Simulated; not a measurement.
# NH3, r2SCAN: a self-consistent calculation at fixed positions

Program: an electronic-structure code (development build), plane waves with its own PAW datasets. The system is an isolated atom, molecule or cluster in a periodic box.

## Input

Lengths are in Å, energies in eV and positions fractional. Keys for the starting density, mixing and convergence are left out.

```yaml
crystal:
  lattice:
    - [10.957915, 0.0, 0.0]
    - [0.0, 9.996384, 0.0]
    - [0.0, 0.0, 10.695989]
  atoms:
    - { symbol: "N", position: [0.49188947, 0.471460616, 0.528313402], spin: 1.0 }
    - { symbol: H, position: [0.484698833, 0.464591538, 0.441992673] }
    - { symbol: H, position: [0.426205035, 0.535408462, 0.558007327] }
    - { symbol: H, position: [0.573794965, 0.511260442, 0.549406557] }
kpoints:
  mp_grid: { grid: [1, 1, 1], shift: [0.0, 0.0, 0.0] }
magnetization:
  spin_polarized: true
scf:
  occupations: { method: fermi_dirac }
hamiltonian:
  pseudopotentials: { kind: paw }
  xc: r2scan
basis:
  ecutwfc: 500
total_charge: 1
```

## Result

- Free energy: -424.7573 eV per cell, -106.1893 eV per atom (its zero depends on the PAW datasets)
- Energy extrapolated to zero smearing: -424.7573 eV per cell
- Valence electrons: 7
- k-points at the start of the run: 1
- Spin: collinear
- Total spin moment of the cell: about 1.0 μB

Electrons near each atom are the smooth valence density's integral over a sphere (radii in Å: N 1.02, H 0.66). The spheres may overlap, only waves up to 11 Å⁻¹ are summed, and the values aren't ionic charges. The spin moments are the program's own, from other spheres that don't overlap.

| Atom | Electrons | Spin moment, μB |
|---|---|---|
| N 1 | 5.26 | 0.22 |
| H 2 | 1.11 | 0.00 |
| H 3 | 0.93 | 0.00 |
| H 4 | 0.94 | 0.00 |

Long-wave Fourier components of the smooth valence density, as its integral over the cell times exp(-iG·r), in electrons:

| h k l | d, Å | Re | Im |
|---|---|---|---|
| 1 0 0 | 10.958 | -6.67 | -0.31 |
| 0 0 1 | 10.696 | -6.61 | 1.04 |
| 0 1 0 | 9.996 | -6.67 | -0.79 |
| 1 0 1 | 7.654 | 6.33 | -0.69 |
| 1 0 -1 | 7.654 | 6.27 | 1.26 |
| 1 1 0 | 7.385 | 6.35 | 1.07 |
| 1 -1 0 | 7.385 | 6.37 | -0.49 |
| 0 1 1 | 7.303 | 6.33 | -0.24 |
| 0 1 -1 | 7.303 | 6.28 | 1.76 |
| 1 1 1 | 6.077 | -6.06 | -0.07 |
| 1 1 -1 | 6.077 | -5.94 | -1.96 |
| 1 -1 1 | 6.077 | -6.02 | 1.40 |
| 1 -1 -1 | 6.077 | -6.02 | -0.44 |
| 2 0 0 | 5.479 | 5.77 | 0.56 |

This state isn't known to be the ground state.
